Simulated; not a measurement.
# I6Y2, PBE: a self-consistent calculation at fixed positions

Program: an electronic-structure code (development build), plane waves with its own PAW datasets. The cell is a slab in vacuum. It was generated, and needn't be a real material.

## Input

Lengths are in Å, energies in eV and positions fractional. Keys for the starting density, mixing and convergence are left out.

```yaml
crystal:
  lattice:
    - [7.633035, 0.0, 0.0]
    - [0.000387, 8.31325, 0.0]
    - [0.0, 0.0, 16.779457]
  atoms:
    - { symbol: I, position: [0.377044, 0.423446, 0.133043] }
    - { symbol: I, position: [0.860035, 0.5634, 0.246712] }
    - { symbol: I, position: [0.868513, 0.285776, 0.035225] }
    - { symbol: I, position: [0.03032, 0.053647, 0.264218] }
    - { symbol: I, position: [0.557108, 0.927314, 0.139335] }
    - { symbol: I, position: [0.049535, 0.758593, 0.020002] }
    - { symbol: "Y", position: [0.712671, 0.608326, 0.091475] }
    - { symbol: "Y", position: [0.697865, 0.89548, 0.308735] }
kpoints:
  mp_grid: { grid: [3, 2, 1], shift: [0.0, 0.0, 0.0] }
magnetization:
  spin_polarized: false
scf:
  occupations: { method: fermi_dirac }
  lower_state_search: "off"
hamiltonian:
  pseudopotentials: { kind: paw }
  xc: pbe
basis:
  ecutwfc: 420
```

## Result

- Free energy: -52781.0999 eV per cell, -6597.6375 eV per atom (its zero depends on the PAW datasets)
- Energy extrapolated to zero smearing: -52781.0187 eV per cell
- Valence electrons: 124
- k-points at the start of the run: 4
- Spin: not polarised

Electrons near each atom are the smooth valence density's integral over a sphere (radii in Å: I 1.40, Y 1.40). The spheres may overlap, only waves up to 11 Å⁻¹ are summed, and the values aren't ionic charges.

| Atom | Electrons |
|---|---|
| I 1 | 15.07 |
| I 2 | 15.10 |
| I 3 | 15.05 |
| I 4 | 15.05 |
| I 5 | 15.08 |
| I 6 | 15.06 |
| Y 7 | 8.73 |
| Y 8 | 8.69 |

Long-wave Fourier components of the smooth valence density, as its integral over the cell times exp(-iG·r), in electrons:

| h k l | d, Å | Re | Im |
|---|---|---|---|
| 0 0 1 | 16.779 | 59.1 | -79.8 |
| 0 0 2 | 8.390 | -9.40 | -42.4 |
| 0 1 0 | 8.313 | -2.32 | 12.4 |
| 1 0 0 | 7.633 | 20.2 | 27.9 |
| 0 1 1 | 7.449 | -5.25 | 0.80 |
| 0 1 -1 | 7.449 | -20.8 | 6.41 |
| 1 0 1 | 6.948 | 25.8 | 1.54 |
| 1 0 -1 | 6.948 | -13.4 | 13.4 |
| 0 1 2 | 5.905 | -11.3 | 12.7 |
| 0 1 -2 | 5.905 | -10.8 | -16.7 |
| 1 0 2 | 5.646 | 5.53 | 12.7 |
| 1 0 -2 | 5.646 | 2.31 | -24.1 |
| 1 1 0 | 5.623 | -6.81 | -2.63 |
| 1 -1 0 | 5.622 | 7.28 | -1.33 |

This state isn't known to be the ground state.
